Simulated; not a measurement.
# Pr2Pt10, PBE: a self-consistent calculation at fixed positions

Program: an electronic-structure code (development build), plane waves with its own PAW datasets. The cell matches entry 1537893 of the Crystallography Open Database, at 0.999 times its volume per atom.

## Input

Lengths are in Å, energies in eV and positions fractional. Keys for the starting density, mixing and convergence are left out.

```yaml
crystal:
  lattice:
    - [5.34608205, 0.0, 0.0]
    - [-2.67304103, 4.62983901, 0.0]
    - [0.0, 0.0, 8.76685482]
  atoms:
    - { symbol: Pr, position: [0.0, 0.0, 0.0], spin: 2.0 }
    - { symbol: Pr, position: [0.0, 0.0, 0.5], spin: 2.0 }
    - { symbol: Pt, position: [0.5, 0.0, 0.25], spin: 0.0 }
    - { symbol: Pt, position: [0.5, 0.0, 0.75], spin: 0.0 }
    - { symbol: Pt, position: [0.5, 0.5, 0.25], spin: 0.0 }
    - { symbol: Pt, position: [0.5, 0.5, 0.75], spin: 0.0 }
    - { symbol: Pt, position: [0.0, 0.5, 0.25], spin: 0.0 }
    - { symbol: Pt, position: [0.0, 0.5, 0.75], spin: 0.0 }
    - { symbol: Pt, position: [0.3333, 0.6667, 0.0], spin: 0.0 }
    - { symbol: Pt, position: [0.3333, 0.6667, 0.5], spin: 0.0 }
    - { symbol: Pt, position: [0.6666, 0.3333, 0.0], spin: 0.0 }
    - { symbol: Pt, position: [0.6666, 0.3333, 0.5], spin: 0.0 }
kpoints:
  mp_grid: { grid: [4, 4, 2], shift: [0.0, 0.0, 0.5] }
magnetization:
  spin_polarized: true
scf:
  occupations: { method: fermi_dirac }
hamiltonian:
  pseudopotentials: { kind: paw }
  xc: pbe
basis:
  ecutwfc: 420
```

## Result

- Free energy: -139107.8028 eV per cell, -11592.3169 eV per atom (its zero depends on the PAW datasets)
- Energy extrapolated to zero smearing: -139107.5052 eV per cell
- Valence electrons: 206
- k-points at the start of the run: 16 (the crystal's symmetry wasn't imposed)
- Spin: collinear

Electrons near each atom are the smooth valence density's integral over a sphere (radii in Å: Pr 1.40, Pt 1.40). The spheres may overlap, only waves up to 11 Å⁻¹ are summed, and the values aren't ionic charges. The spin moments are the program's own, from other spheres that don't overlap.

| Atom | Electrons | Spin moment, μB |
|---|---|---|
| Pr 1 | 10.38 | 2.00 |
| Pr 2 | 10.38 | 2.00 |
| Pt 3 | 17.18 | -0.01 |
| Pt 4 | 17.18 | -0.01 |
| Pt 5 | 17.18 | -0.02 |
| Pt 6 | 17.18 | -0.02 |
| Pt 7 | 17.18 | -0.02 |
| Pt 8 | 17.18 | -0.02 |
| Pt 9 | 17.15 | -0.03 |
| Pt 10 | 17.15 | -0.03 |
| Pt 11 | 17.15 | -0.03 |
| Pt 12 | 17.15 | -0.03 |

Long-wave Fourier components of the smooth valence density, as its integral over the cell times exp(-iG·r), in electrons:

| h k l | d, Å | Re | Im |
|---|---|---|---|
| 1 -1 0 | 4.630 | -40.0 | -0.01 |
| 1 0 0 | 4.630 | -40.0 | -0.01 |
| 0 1 0 | 4.630 | -40.0 | 0.00 |
| 0 0 2 | 4.383 | -11.1 | 0.00 |
| 1 -1 2 | 3.183 | 12.1 | -0.01 |
| 1 -1 -2 | 3.183 | 12.1 | -0.01 |
| 1 0 2 | 3.183 | 12.1 | -0.01 |
| 1 0 -2 | 3.183 | 12.1 | -0.01 |
| 0 1 2 | 3.183 | 12.1 | 0.00 |
| 0 1 -2 | 3.183 | 12.1 | 0.00 |
| 2 -1 0 | 2.673 | 28.1 | 0.02 |
| 1 -2 0 | 2.673 | 28.1 | 0.01 |
| 1 1 0 | 2.673 | 28.1 | 0.01 |
| 2 -2 0 | 2.315 | 38.9 | -0.01 |

This state isn't known to be the ground state. An open f shell has many self-consistent states, and a run often ends in a higher one.
